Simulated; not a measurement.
# Pb2Te2Cd, PBE: a self-consistent calculation at fixed positions

Program: an electronic-structure code (development build), plane waves with its own PAW datasets. The cell is a known structure type with other elements put in, at an estimated volume. It was generated, and needn't be a real material.

## Input

Lengths are in Å, energies in eV and positions fractional. Keys for the starting density, mixing and convergence are left out.

```yaml
crystal:
  lattice:
    - [0.0, 4.490369, 0.0]
    - [4.490369, 0.0, 0.0]
    - [2.245184, 2.245184, -7.464807]
  atoms:
    - { symbol: Pb, position: [0.15, 0.15, 0.7] }
    - { symbol: Pb, position: [0.85, 0.85, 0.3] }
    - { symbol: Te, position: [0.75, 0.25, 0.5] }
    - { symbol: Te, position: [0.25, 0.75, 0.5] }
    - { symbol: Cd, position: [0.5, 0.5, 0.0] }
kpoints:
  mp_grid: { grid: [4, 4, 3], shift: [0.0, 0.0, 0.5] }
magnetization:
  spin_polarized: false
scf:
  occupations: { method: fermi_dirac, width: 0.0101 }
  lower_state_search: "off"
hamiltonian:
  pseudopotentials: { kind: paw }
  xc: pbe
basis:
  ecutwfc: 420
```

## Result

- Free energy: -46021.5440 eV per cell, -9204.3088 eV per atom (its zero depends on the PAW datasets)
- Energy extrapolated to zero smearing: -46021.5428 eV per cell
- Valence electrons: 80
- k-points at the start of the run: 17
- Spin: not polarised

Electrons near each atom are the smooth valence density's integral over a sphere (radii in Å: Pb 1.40, Te 1.40, Cd 1.40). The spheres may overlap, only waves up to 11 Å⁻¹ are summed, and the values aren't ionic charges.

| Atom | Electrons |
|---|---|
| Pb 1 | 12.33 |
| Pb 2 | 12.33 |
| Te 3 | 14.49 |
| Te 4 | 14.49 |
| Cd 5 | 18.58 |

Long-wave Fourier components of the smooth valence density, as its integral over the cell times exp(-iG·r), in electrons:

| h k l | d, Å | Re | Im |
|---|---|---|---|
| 0 0 1 | 7.465 | -18.0 | 0.00 |
| 0 1 1 | 4.300 | -4.42 | 0.00 |
| 1 0 1 | 4.300 | -4.42 | 0.00 |
| 0 1 0 | 4.300 | -4.41 | 0.00 |
| 1 0 0 | 4.300 | -4.41 | 0.00 |
| 0 0 2 | 3.732 | 22.7 | 0.00 |
| 0 1 2 | 3.334 | -30.1 | 0.00 |
| 0 1 -1 | 3.334 | -30.1 | 0.00 |
| 1 0 2 | 3.334 | -30.1 | 0.00 |
| 1 0 -1 | 3.334 | -30.1 | 0.00 |
| 1 1 1 | 3.175 | 10.1 | 0.00 |
| 1 -1 0 | 3.175 | 10.1 | 0.00 |
| 1 -1 1 | 2.922 | 27.2 | 0.00 |
| 1 -1 -1 | 2.922 | 27.2 | 0.00 |

This state isn't known to be the ground state.
